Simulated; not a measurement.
# CoBr2, r2SCAN: a self-consistent calculation at fixed positions

Program: an electronic-structure code (development build), plane waves with its own PAW datasets. The cell is strained, with displaced atoms. It was generated, and needn't be a real material.

## Input

Lengths are in Å, energies in eV and positions fractional. Keys for the starting density, mixing and convergence are left out.

```yaml
crystal:
  lattice:
    - [1.846188, 3.21536, 0.042552]
    - [-1.780096, 3.177202, 0.009071]
    - [0.05568, 0.049566, 6.182417]
  atoms:
    - { symbol: Co, position: [0.979916, 0.98076, 0.993654] }
    - { symbol: Br, position: [0.344821, 0.307853, 0.249916] }
    - { symbol: Br, position: [0.664055, 0.683269, 0.753367] }
kpoints:
  mp_grid: { grid: [6, 6, 3], shift: [0.0, 0.5, 0.5] }
magnetization:
  spin_polarized: false
scf:
  occupations: { method: fermi_dirac }
  lower_state_search: "off"
hamiltonian:
  pseudopotentials: { kind: paw }
  xc: r2scan
basis:
  ecutwfc: 500
```

## Result

- Free energy: -10717.7044 eV per cell, -3572.5681 eV per atom (its zero depends on the PAW datasets)
- Energy extrapolated to zero smearing: -10717.6183 eV per cell
- Valence electrons: 31
- k-points at the start of the run: 54
- Spin: not polarised

Electrons near each atom are the smooth valence density's integral over a sphere (radii in Å: Co 1.39, Br 1.40). The spheres may overlap, only waves up to 11 Å⁻¹ are summed, and the values aren't ionic charges.

| Atom | Electrons |
|---|---|
| Co 1 | 16.20 |
| Br 2 | 6.06 |
| Br 3 | 6.09 |

Long-wave Fourier components of the smooth valence density, as the integral over the cell of the density times exp(-iG·r), in electrons:

| h k l | d, Å | Re | Im |
|---|---|---|---|
| 0 0 1 | 6.181 | 15.7 | 0.60 |
| 1 1 0 | 3.196 | 8.88 | 3.17 |
| 1 0 0 | 3.182 | 9.39 | 1.72 |
| 0 1 0 | 3.126 | 10.4 | 1.48 |
| 0 0 2 | 3.091 | 6.70 | 1.15 |
| 1 1 1 | 2.857 | 15.9 | 3.44 |
| 1 0 1 | 2.857 | 7.66 | 2.22 |
| 1 1 -1 | 2.820 | 7.71 | 2.49 |
| 1 0 -1 | 2.802 | 16.2 | 0.97 |
| 0 1 -1 | 2.798 | 16.5 | 1.15 |
| 0 1 1 | 2.781 | 7.37 | 1.87 |
| 1 0 2 | 2.244 | 11.6 | 2.11 |
| 1 1 2 | 2.239 | 11.5 | 3.38 |
| 0 1 -2 | 2.206 | 11.4 | 0.47 |

This state isn't known to be the ground state. Spin polarisation was switched off, and a magnetic state may lie much lower.
